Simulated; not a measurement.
# NbNi3, PBE: a self-consistent calculation at fixed positions

Program: an electronic-structure code (development build), plane waves with its own PAW datasets. The cell is a slab in vacuum. It was generated, and needn't be a real material.

## Input

Lengths are in Å, energies in eV and positions fractional. Keys for the starting density, mixing and convergence are left out.

```yaml
crystal:
  lattice:
    - [4.405294, 0.0, 0.0]
    - [1.347517, -3.27763, 0.0]
    - [0.0, 0.0, 10.742813]
  atoms:
    - { symbol: Nb, position: [0.35341, 0.889565, 0.277092] }
    - { symbol: Ni, position: [0.157356, 0.374485, 0.115877] }
    - { symbol: Ni, position: [0.774151, 0.198429, 0.198641] }
    - { symbol: Ni, position: [0.555166, 0.680156, 0.037723] }
kpoints:
  mp_grid: { grid: [5, 6, 1], shift: [0.0, 0.0, 0.0] }
magnetization:
  spin_polarized: false
scf:
  occupations: { method: fermi_dirac }
  lower_state_search: "off"
hamiltonian:
  pseudopotentials: { kind: paw }
  xc: pbe
basis:
  ecutwfc: 420
```

## Result

- Free energy: -22066.9239 eV per cell, -5516.7310 eV per atom (its zero depends on the PAW datasets)
- Energy extrapolated to zero smearing: -22066.8152 eV per cell
- Valence electrons: 67
- k-points at the start of the run: 16
- Spin: not polarised

Electrons near each atom are the smooth valence density's integral over a sphere (radii in Å: Nb 1.40, Ni 1.38). The spheres may overlap, only waves up to 11 Å⁻¹ are summed, and the values aren't ionic charges.

| Atom | Electrons |
|---|---|
| Nb 1 | 11.22 |
| Ni 2 | 17.73 |
| Ni 3 | 17.82 |
| Ni 4 | 17.32 |

Long-wave Fourier components of the smooth valence density, as the integral over the cell of the density times exp(-iG·r), in electrons:

| h k l | d, Å | Re | Im |
|---|---|---|---|
| 0 0 1 | 10.743 | 33.7 | -44.5 |
| 0 0 2 | 5.371 | -6.54 | -30.2 |
| 1 0 0 | 4.074 | -8.88 | 0.65 |
| 1 0 1 | 3.810 | -5.59 | 1.96 |
| 1 0 -1 | 3.810 | -6.43 | 0.55 |
| 0 0 3 | 3.581 | -5.61 | -6.10 |
| 0 1 0 | 3.278 | -5.83 | -6.13 |
| 1 0 2 | 3.246 | -7.74 | -6.87 |
| 1 0 -2 | 3.246 | -9.04 | 1.53 |
| 1 1 0 | 3.221 | 1.76 | -15.9 |
| 0 1 1 | 3.135 | -24.1 | -1.62 |
| 0 1 -1 | 3.135 | -0.72 | 1.54 |
| 1 1 1 | 3.086 | -10.6 | -14.0 |
| 1 1 -1 | 3.086 | 1.43 | -4.97 |

This state isn't known to be the ground state. Spin polarisation was switched off, and a magnetic state may lie much lower.
